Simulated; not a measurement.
# Mn4I6O4, PBE +U: a self-consistent calculation at fixed positions

Program: an electronic-structure code (development build), plane waves with its own PAW datasets. The cell is a known structure type with other elements put in, at an estimated volume. It was generated, and needn't be a real material.

## Input

Lengths are in Å, energies in eV and positions fractional. Keys for the starting density, mixing and convergence are left out.

```yaml
crystal:
  lattice:
    - [0.0, 6.65594814, 0.0]
    - [7.35726684, 0.0, 0.0]
    - [-2.8884834, 3.32797457, -7.84563632]
  atoms:
    - { symbol: Mn, position: [0.59527, 0.31286, 0.31855], spin: 4.5 }
    - { symbol: Mn, position: [0.91382, 0.18714, 0.68145], spin: 4.5 }
    - { symbol: Mn, position: [0.40473, 0.68714, 0.68145], spin: 4.5 }
    - { symbol: Mn, position: [0.08618, 0.81286, 0.31855], spin: 4.5 }
    - { symbol: I, position: [0.44814, 0.97005, 0.20542] }
    - { symbol: I, position: [0.65356, 0.52995, 0.79458] }
    - { symbol: I, position: [0.55186, 0.02995, 0.79458] }
    - { symbol: I, position: [0.34644, 0.47005, 0.20542] }
    - { symbol: I, position: [0.8935, 0.25, 0.0] }
    - { symbol: I, position: [0.1065, 0.75, 0.0] }
    - { symbol: O, position: [0.24393, 0.35909, 0.59814] }
    - { symbol: O, position: [0.84207, 0.14091, 0.40186] }
    - { symbol: O, position: [0.75607, 0.64091, 0.40186] }
    - { symbol: O, position: [0.15793, 0.85909, 0.59814] }
kpoints:
  mp_grid: { grid: [3, 3, 3], shift: [0.0, 0.0, 0.5] }
magnetization:
  spin_polarized: true
scf:
  occupations: { method: cold, width: 0.0122 }
hamiltonian:
  pseudopotentials: { kind: paw }
  xc: pbe
  hubbard:
    projectors: all-electron-ortho-atomic
    sites: [{ species: Mn, l: d, u_eff: 4.36 }]
basis:
  ecutwfc: 420
```

## Result

- Free energy: -62926.1381 eV per cell, -4494.7242 eV per atom (its zero depends on the PAW datasets)
- Energy extrapolated to zero smearing: -62926.1379 eV per cell
- Valence electrons: 186
- k-points at the start of the run: 14 (the crystal's symmetry wasn't imposed)
- Spin: collinear
- Total spin moment of the cell: about 14.0 μB

Electrons near each atom are the smooth valence density's integral over a sphere (radii in Å: Mn 1.40, I 1.40, O 0.95). The spheres may overlap, only waves up to 11 Å⁻¹ are summed, and the values aren't ionic charges. The spin moments are the program's own, from other spheres that don't overlap.

| Atom | Electrons | Spin moment, μB |
|---|---|---|
| Mn 1 | 13.73 | 4.43 |
| Mn 2 | 13.73 | 4.43 |
| Mn 3 | 13.73 | 4.43 |
| Mn 4 | 13.73 | 4.43 |
| I 5 | 15.11 | -0.17 |
| I 6 | 15.11 | -0.17 |
| I 7 | 15.11 | -0.17 |
| I 8 | 15.11 | -0.17 |
| I 9 | 15.12 | -0.15 |
| I 10 | 15.12 | -0.15 |
| O 11 | 5.28 | -0.91 |
| O 12 | 5.28 | -0.90 |
| O 13 | 5.28 | -0.91 |
| O 14 | 5.28 | -0.90 |

Long-wave Fourier components of the smooth valence density, as its integral over the cell times exp(-iG·r), in electrons:

| h k l | d, Å | Re | Im |
|---|---|---|---|
| 0 0 1 | 7.846 | 6.19 | 0.00 |
| 1 0 1 | 6.128 | -14.1 | 0.00 |
| 1 0 0 | 6.128 | -14.1 | 0.00 |
| 1 -1 1 | 4.925 | -47.6 | 0.00 |
| 1 1 0 | 4.925 | 47.6 | 0.00 |
| 0 1 1 | 4.473 | -0.02 | 0.00 |
| 1 1 1 | 4.304 | 26.9 | 0.00 |
| 1 -1 0 | 4.304 | -26.9 | 0.00 |
| 1 0 2 | 4.113 | 19.8 | 0.00 |
| 1 0 -1 | 4.113 | 19.7 | 0.00 |
| 1 -1 2 | 4.050 | 36.9 | 0.00 |
| 1 1 -1 | 4.050 | -36.9 | 0.00 |
| 0 0 2 | 3.923 | -40.8 | 0.00 |
| 0 2 -1 | 3.660 | -29.6 | 0.00 |

This state isn't known to be the ground state.
